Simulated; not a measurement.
# Mg6Sb8, r2SCAN: a self-consistent calculation at fixed positions

Program: an electronic-structure code (development build), plane waves with its own PAW datasets. The cell is a known structure type with other elements put in, at an estimated volume. It was generated, and needn't be a real material.

## Input

Lengths are in Å, energies in eV and positions fractional. Keys for the starting density, mixing and convergence are left out.

```yaml
crystal:
  lattice:
    - [-4.318812, 4.318812, 4.318812]
    - [4.318812, -4.318812, 4.318812]
    - [4.318812, 4.318812, -4.318812]
  atoms:
    - { symbol: Mg, position: [0.25, 0.625, 0.375] }
    - { symbol: Mg, position: [0.375, 0.25, 0.625] }
    - { symbol: Mg, position: [0.75, 0.875, 0.125] }
    - { symbol: Mg, position: [0.125, 0.75, 0.875] }
    - { symbol: Mg, position: [0.625, 0.375, 0.25] }
    - { symbol: Mg, position: [0.875, 0.125, 0.75] }
    - { symbol: Sb, position: [0.1666, 0.1666, 0.1666] }
    - { symbol: Sb, position: [0.8334, 0.5, 0.0] }
    - { symbol: Sb, position: [0.5, 0.0, 0.3334] }
    - { symbol: Sb, position: [0.0, 0.8334, 0.5] }
    - { symbol: Sb, position: [0.3334, 0.5, 0.0] }
    - { symbol: Sb, position: [0.6666, 0.6666, 0.6666] }
    - { symbol: Sb, position: [0.0, 0.3334, 0.5] }
    - { symbol: Sb, position: [0.5, 0.0, 0.8334] }
kpoints:
  mp_grid: { grid: [3, 3, 3], shift: [0.5, 0.5, 0.5] }
magnetization:
  spin_polarized: false
scf:
  occupations: { method: fermi_dirac }
  lower_state_search: "off"
hamiltonian:
  pseudopotentials: { kind: paw }
  xc: r2scan
basis:
  ecutwfc: 500
```

## Result

- Free energy: -63550.6185 eV per cell, -4539.3299 eV per atom (its zero depends on the PAW datasets)
- Energy extrapolated to zero smearing: -63550.5156 eV per cell
- Valence electrons: 180
- k-points at the start of the run: 4
- Spin: not polarised

Electrons near each atom are the smooth valence density's integral over a sphere (radii in Å: Mg 1.40, Sb 1.40). The spheres may overlap, only waves up to 11 Å⁻¹ are summed, and the values aren't ionic charges.

| Atom | Electrons |
|---|---|
| Mg 1 | 8.91 |
| Mg 2 | 8.91 |
| Mg 3 | 8.91 |
| Mg 4 | 8.91 |
| Mg 5 | 8.91 |
| Mg 6 | 8.91 |
| Sb 7 | 13.15 |
| Sb 8 | 13.15 |
| Sb 9 | 13.15 |
| Sb 10 | 13.15 |
| Sb 11 | 13.15 |
| Sb 12 | 13.15 |
| Sb 13 | 13.15 |
| Sb 14 | 13.15 |

Long-wave Fourier components of the smooth valence density, as its integral over the cell times exp(-iG·r), in electrons:

| h k l | d, Å | Re | Im |
|---|---|---|---|
| 0 1 1 | 3.526 | -15.0 | 3.94 |
| 0 1 -2 | 3.526 | -15.0 | 3.94 |
| 0 2 -1 | 3.526 | 15.0 | 3.94 |
| 1 0 1 | 3.526 | -15.0 | 3.94 |
| 1 0 -2 | 3.526 | 15.0 | -3.94 |
| 1 1 0 | 3.526 | -15.0 | 3.94 |
| 1 1 -2 | 3.526 | 15.0 | -3.94 |
| 1 -2 0 | 3.526 | -15.0 | 3.94 |
| 1 -2 1 | 3.526 | 15.0 | -3.94 |
| 2 0 -1 | 3.526 | -15.0 | -3.94 |
| 2 -1 0 | 3.526 | 15.0 | 3.94 |
| 2 -1 -1 | 3.526 | 15.0 | 3.94 |
| 0 0 2 | 3.054 | 3.93 | 0.00 |
| 0 2 0 | 3.054 | 3.93 | 0.00 |

This state isn't known to be the ground state.
